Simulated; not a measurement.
# LaIr3B2, PBEsol with spin-orbit coupling: a self-consistent calculation at fixed positions

Program: an electronic-structure code (development build), plane waves with its own PAW datasets. The cell is strained, with displaced atoms. It was generated, and needn't be a real material.

## Input

Lengths are in Å, energies in eV and positions fractional. Keys for the starting density, mixing and convergence are left out.

```yaml
crystal:
  lattice:
    - [5.438055, -0.00979, 0.083408]
    - [-2.727506, 4.837025, -0.042984]
    - [0.046888, -0.000831, 3.190832]
  atoms:
    - { symbol: La, position: [0.975393, 0.006748, 0.981783] }
    - { symbol: Ir, position: [0.480894, 0.965889, 0.4368], spin: 1, spin_axis: [0.01469, -0.00026, 0.99989] }
    - { symbol: Ir, position: [0.523799, 0.498613, 0.463439], spin: 1, spin_axis: [0.01469, -0.00026, 0.99989] }
    - { symbol: Ir, position: [0.999365, 0.534026, 0.517413], spin: 1, spin_axis: [0.01469, -0.00026, 0.99989] }
    - { symbol: B, position: [0.343258, 0.694873, 0.980963] }
    - { symbol: B, position: [0.644908, 0.343566, 0.965468] }
kpoints:
  mp_grid: { grid: [4, 4, 6], shift: [0.5, 0.5, 0.0] }
magnetization:
  noncollinear: true
  spin_orbit: true
scf:
  occupations: { method: gaussian, width: 0.0316 }
hamiltonian:
  pseudopotentials: { kind: paw_fr }
  xc: pbesol
basis:
  ecutwfc: 420
```

## Result

- Free energy: -41965.1577 eV per cell, -6994.1929 eV per atom (its zero depends on the PAW datasets)
- Energy extrapolated to zero smearing: -41965.1568 eV per cell
- Valence electrons: 68
- k-points at the start of the run: 96
- Spin: spinor wavefunctions, with every site's spin moment under 0.01 μB

Electrons near each atom are the smooth valence density's integral over a sphere (radii in Å: La 1.40, Ir 1.40, B 1.15). The spheres may overlap, only waves up to 11 Å⁻¹ are summed, and the values aren't ionic charges.

| Atom | Electrons |
|---|---|
| La 1 | 8.39 |
| Ir 2 | 16.43 |
| Ir 3 | 16.42 |
| Ir 4 | 16.30 |
| B 5 | 3.25 |
| B 6 | 3.17 |

Long-wave Fourier components of the smooth valence density, as its integral over the cell times exp(-iG·r), in electrons:

| h k l | d, Å | Re | Im |
|---|---|---|---|
| 0 1 0 | 4.832 | -8.44 | 5.66 |
| 1 -1 0 | 4.745 | -8.36 | -2.73 |
| 1 0 0 | 4.731 | -8.81 | 1.46 |
| 0 0 1 | 3.190 | -23.0 | -4.31 |
| 1 -2 0 | 2.776 | -4.03 | 9.74 |
| 1 1 0 | 2.767 | -2.98 | -2.23 |
| 2 -1 0 | 2.718 | -3.18 | 2.60 |
| 1 -1 1 | 2.680 | 10.6 | 3.64 |
| 1 0 1 | 2.677 | 9.37 | 6.61 |
| 0 1 -1 | 2.663 | 10.7 | -1.38 |
| 0 1 1 | 2.662 | 11.9 | -5.60 |
| 1 -1 -1 | 2.615 | 9.65 | 2.23 |
| 1 0 -1 | 2.614 | 9.53 | -6.27 |
| 0 2 0 | 2.416 | 23.1 | 0.39 |

This state isn't known to be the ground state.
